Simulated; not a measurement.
# K2CdSe2O6, r2SCAN: a self-consistent calculation at fixed positions

Program: an electronic-structure code (development build), plane waves with its own PAW datasets. The cell is strained, with displaced atoms. It was generated, and needn't be a real material.

## Input

Lengths are in Å, energies in eV and positions fractional. Keys for the starting density, mixing and convergence are left out.

```yaml
crystal:
  lattice:
    - [5.902749, 0.282981, 0.044323]
    - [-2.706305, 4.979532, -0.243589]
    - [-0.114243, -3.697459, 6.526296]
  atoms:
    - { symbol: K, position: [0.810861, 0.611309, 0.409353] }
    - { symbol: K, position: [0.198652, 0.399812, 0.593526] }
    - { symbol: Cd, position: [0.001213, 0.000129, 0.999282] }
    - { symbol: Se, position: [0.619397, 0.247211, 0.877871] }
    - { symbol: Se, position: [0.368069, 0.753166, 0.130086] }
    - { symbol: O, position: [0.738074, 0.023798, 0.761169] }
    - { symbol: O, position: [0.740266, 0.48759, 0.754895] }
    - { symbol: O, position: [0.279158, 0.020255, 0.762035] }
    - { symbol: O, position: [0.260838, 0.980689, 0.243747] }
    - { symbol: O, position: [0.721647, 0.975409, 0.237597] }
    - { symbol: O, position: [0.25691, 0.51813, 0.241914] }
kpoints:
  mp_grid: { grid: [4, 4, 3], shift: [0.5, 0.5, 0.5] }
magnetization:
  spin_polarized: false
scf:
  occupations: { method: fermi_dirac }
  lower_state_search: "off"
hamiltonian:
  pseudopotentials: { kind: paw }
  xc: r2scan
basis:
  ecutwfc: 500
```

## Result

- Free energy: -25719.6270 eV per cell, -2338.1479 eV per atom (its zero depends on the PAW datasets)
- Energy extrapolated to zero smearing: -25719.6270 eV per cell
- Valence electrons: 106
- k-points at the start of the run: 24
- Spin: not polarised

Electrons near each atom are the smooth valence density's integral over a sphere (radii in Å: K 1.40, Cd 1.40, Se 1.40, O 0.95). The spheres may overlap, only waves up to 11 Å⁻¹ are summed, and the values aren't ionic charges.

| Atom | Electrons |
|---|---|
| K 1 | 7.82 |
| K 2 | 7.81 |
| Cd 3 | 18.53 |
| Se 4 | 16.47 |
| Se 5 | 16.71 |
| O 6 | 5.82 |
| O 7 | 5.60 |
| O 8 | 5.69 |
| O 9 | 5.88 |
| O 10 | 5.65 |
| O 11 | 5.67 |

Long-wave Fourier components of the smooth valence density, as its integral over the cell times exp(-iG·r), in electrons:

| h k l | d, Å | Re | Im |
|---|---|---|---|
| 0 0 1 | 6.359 | 27.1 | -0.30 |
| 1 0 0 | 5.089 | -0.45 | -0.98 |
| 0 1 -1 | 5.029 | -0.40 | -0.57 |
| 1 0 -1 | 4.700 | 16.7 | 0.27 |
| 1 -1 0 | 4.671 | -1.27 | -0.87 |
| 1 -1 1 | 4.464 | 16.4 | 0.21 |
| 0 1 0 | 4.333 | 16.7 | 0.54 |
| 0 1 -2 | 3.645 | -15.7 | -1.99 |
| 1 0 1 | 3.505 | -15.9 | -0.56 |
| 1 -1 -1 | 3.316 | -14.9 | -1.26 |
| 0 0 2 | 3.180 | -9.58 | 0.14 |
| 1 0 -2 | 3.141 | 42.8 | 1.04 |
| 1 -1 2 | 3.101 | 42.8 | -0.22 |
| 1 1 -1 | 3.070 | 36.6 | 0.73 |

This state isn't known to be the ground state.
